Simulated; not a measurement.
# Zn2P2Yb, r2SCAN: a self-consistent calculation at fixed positions

Program: an electronic-structure code (development build), plane waves with its own PAW datasets. The cell is strained, with displaced atoms. It was generated, and needn't be a real material.

## Input

Lengths are in Å, energies in eV and positions fractional. Keys for the starting density, mixing and convergence are left out.

```yaml
crystal:
  lattice:
    - [2.02477, 3.444324, -0.068016]
    - [-1.95674, 3.405047, -0.01051]
    - [-0.096114, -0.075776, 6.581233]
  atoms:
    - { symbol: Zn, position: [0.308046, 0.360907, 0.621577] }
    - { symbol: Zn, position: [0.708793, 0.72997, 0.397444] }
    - { symbol: P, position: [0.275319, 0.431867, 0.30288] }
    - { symbol: P, position: [0.6445, 0.652372, 0.726721] }
    - { symbol: Yb, position: [0.982199, 0.033685, 0.987151] }
kpoints:
  mp_grid: { grid: [5, 5, 3], shift: [0.0, 0.5, 0.0] }
magnetization:
  spin_polarized: false
scf:
  occupations: { method: fermi_dirac }
  lower_state_search: standard
hamiltonian:
  pseudopotentials: { kind: paw }
  xc: r2scan
basis:
  ecutwfc: 500
```

## Result

- Free energy: -21978.2461 eV per cell, -4395.6492 eV per atom (its zero depends on the PAW datasets)
- Energy extrapolated to zero smearing: -21978.2118 eV per cell
- Valence electrons: 58
- k-points at the start of the run: 38
- Spin: not polarised

Electrons near each atom are the smooth valence density's integral over a sphere (radii in Å: Zn 1.40, P 1.39, Yb 1.40). The spheres may overlap, only waves up to 11 Å⁻¹ are summed, and the values aren't ionic charges.

| Atom | Electrons |
|---|---|
| Zn 1 | 11.90 |
| Zn 2 | 11.85 |
| P 3 | 5.08 |
| P 4 | 4.95 |
| Yb 5 | 22.05 |

Long-wave Fourier components of the smooth valence density, as the integral over the cell of the density times exp(-iG·r), in electrons:

| h k l | d, Å | Re | Im |
|---|---|---|---|
| 0 0 1 | 6.578 | 3.06 | 2.92 |
| 1 0 0 | 3.470 | 10.3 | 1.77 |
| 1 1 0 | 3.424 | 3.52 | 2.72 |
| 0 1 0 | 3.412 | 6.79 | -0.72 |
| 0 0 2 | 3.289 | 16.0 | 3.24 |
| 1 0 -1 | 3.116 | 14.0 | 1.86 |
| 1 1 -1 | 3.065 | 29.4 | -8.00 |
| 0 1 1 | 3.046 | 29.3 | -6.73 |
| 1 0 1 | 3.024 | 27.5 | 1.08 |
| 0 1 -1 | 3.013 | 14.0 | -4.17 |
| 1 1 1 | 3.009 | 22.4 | -1.65 |
| 1 0 -2 | 2.432 | 27.3 | 0.06 |
| 1 1 -2 | 2.399 | 3.82 | -0.92 |
| 0 1 2 | 2.384 | 2.65 | 4.10 |

This state isn't known to be the ground state.
